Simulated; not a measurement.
# ZrAs, a composed functional: a self-consistent calculation at fixed positions

Program: an electronic-structure code (development build), plane waves with its own PAW datasets. The cell is a known structure type with other elements put in, then strained and with its atoms displaced. It was generated, and needn't be a real material.

## Input

Lengths are in Å, energies in eV and positions fractional. Keys for the starting density, mixing and convergence are left out.

```yaml
crystal:
  lattice:
    - [-0.104788, 2.708418, 2.709175]
    - [2.715404, -0.043912, 2.648299]
    - [2.799755, 2.731893, -0.128262]
  atoms:
    - { symbol: Zr, position: [0.038477, 0.975725, 0.002702] }
    - { symbol: As, position: [0.482394, 0.476418, 0.484189] }
kpoints:
  mp_grid: { grid: [6, 6, 6], shift: [0.0, 0.0, 0.0] }
magnetization:
  spin_polarized: false
scf:
  occupations: { method: tetrahedron }
  lower_state_search: "off"
hamiltonian:
  pseudopotentials: { kind: paw }
  xc: { exchange: r2scan, correlation: pbesol }
basis:
  ecutwfc: 500
```

## Result

- Free energy: -9074.5640 eV per cell, -4537.2820 eV per atom (its zero depends on the PAW datasets)
- Valence electrons: 27
- k-points at the start of the run: 112
- Spin: not polarised

Electrons near each atom are the smooth valence density's integral over a sphere (radii in Å: Zr 1.40, As 1.40). The spheres may overlap, only waves up to 11 Å⁻¹ are summed, and the values aren't ionic charges.

| Atom | Electrons |
|---|---|
| Zr 1 | 9.97 |
| As 2 | 14.49 |

Long-wave Fourier components of the smooth valence density, as its integral over the cell times exp(-iG·r), in electrons:

| h k l | d, Å | Re | Im |
|---|---|---|---|
| 0 0 1 | 3.282 | -4.23 | -1.19 |
| 1 0 0 | 3.243 | -4.40 | -2.75 |
| 0 1 0 | 3.153 | -4.25 | -0.60 |
| 1 1 1 | 3.085 | -3.65 | -4.31 |
| 0 1 1 | 2.805 | 14.7 | 3.10 |
| 1 0 1 | 2.741 | 14.3 | 0.63 |
| 1 1 0 | 2.737 | 14.4 | 1.95 |
| 1 0 -1 | 2.030 | 10.4 | -0.63 |
| 1 -1 0 | 1.969 | 9.82 | -1.42 |
| 0 1 -1 | 1.962 | 9.91 | 0.84 |
| 1 1 2 | 1.952 | 9.21 | 2.72 |
| 2 1 1 | 1.913 | 8.75 | 2.12 |
| 1 2 1 | 1.896 | 8.71 | 3.41 |
| 1 -1 -1 | 1.717 | -3.83 | -0.06 |

This state isn't known to be the ground state.
